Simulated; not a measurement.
# HfNiSnF6CrHg, a composed functional: a self-consistent calculation at fixed positions

Program: an electronic-structure code (development build), plane waves with its own PAW datasets. The cell is a stack of two films. It was generated, and needn't be a real material.

## Input

Lengths are in Å, energies in eV and positions fractional. Keys for the starting density, mixing and convergence are left out.

```yaml
crystal:
  lattice:
    - [4.804428, -0.020169, 0.002648]
    - [2.420833, -4.397325, 0.03292]
    - [0.004758, -0.061497, 8.622382]
  atoms:
    - { symbol: Hf, position: [0.816304, 0.644123, 0.19469] }
    - { symbol: Ni, position: [0.143006, 0.007909, 0.04315], spin: 2.0 }
    - { symbol: Sn, position: [0.140997, 0.019931, 0.304473] }
    - { symbol: F, position: [0.611068, 0.406701, 0.760875] }
    - { symbol: F, position: [0.063806, 0.51384, 0.524765] }
    - { symbol: F, position: [0.469053, 0.598431, 0.368372] }
    - { symbol: F, position: [0.980956, 0.953804, 0.46163] }
    - { symbol: F, position: [0.49274, 0.908761, 0.673564] }
    - { symbol: F, position: [0.035443, 0.794702, 0.813743] }
    - { symbol: Cr, position: [0.283484, 0.656168, 0.621006], spin: 3.0 }
    - { symbol: Hg, position: [0.559279, 0.06344, 0.944804] }
kpoints:
  mp_grid: { grid: [4, 4, 2], shift: [0.5, 0.0, 0.0] }
magnetization:
  spin_polarized: true
scf:
  occupations: { method: fermi_dirac }
hamiltonian:
  pseudopotentials: { kind: paw }
  xc: { exchange: r2scan, correlation: pbe }
basis:
  ecutwfc: 500
```

## Result

- Free energy: -49676.9943 eV per cell, -4516.0904 eV per atom (its zero depends on the PAW datasets)
- Energy extrapolated to zero smearing: -49676.9517 eV per cell
- Valence electrons: 134
- k-points at the start of the run: 16
- Spin: collinear
- Total spin moment of the cell: about 3.8 μB

Electrons near each atom are the smooth valence density's integral over a sphere (radii in Å: Hf 1.40, Ni 1.38, Sn 1.40, F 0.96, Cr 1.40, Hg 1.40). The spheres may overlap, only waves up to 11 Å⁻¹ are summed, and the values aren't ionic charges. The spin moments are the program's own, from other spheres that don't overlap.

| Atom | Electrons | Spin moment, μB |
|---|---|---|
| Hf 1 | 23.67 | 0.08 |
| Ni 2 | 17.70 | 0.48 |
| Sn 3 | 13.51 | 0.00 |
| F 4 | 6.74 | 0.01 |
| F 5 | 6.81 | 0.04 |
| F 6 | 6.80 | 0.01 |
| F 7 | 7.02 | 0.01 |
| F 8 | 6.71 | 0.01 |
| F 9 | 6.73 | 0.00 |
| Cr 10 | 13.98 | 2.26 |
| Hg 11 | 18.62 | 0.01 |

Long-wave Fourier components of the smooth valence density, as its integral over the cell times exp(-iG·r), in electrons:

| h k l | d, Å | Re | Im |
|---|---|---|---|
| 0 0 1 | 8.622 | 10.8 | -10.6 |
| 0 1 0 | 4.387 | 18.0 | 29.2 |
| 0 0 2 | 4.311 | -1.54 | -9.00 |
| 1 1 0 | 4.229 | 3.21 | -7.60 |
| 1 0 0 | 4.199 | 8.50 | -6.84 |
| 0 1 1 | 3.933 | 33.1 | -9.69 |
| 0 1 -1 | 3.887 | 19.0 | -11.8 |
| 1 1 1 | 3.809 | -40.9 | 8.29 |
| 1 1 -1 | 3.785 | 7.80 | -15.6 |
| 1 0 -1 | 3.784 | -13.3 | 34.6 |
| 1 0 1 | 3.766 | 4.88 | -10.7 |
| 0 1 2 | 3.097 | 38.6 | -1.01 |
| 0 1 -2 | 3.053 | 7.76 | -28.0 |
| 1 1 2 | 3.031 | -5.96 | 20.3 |

This state isn't known to be the ground state.
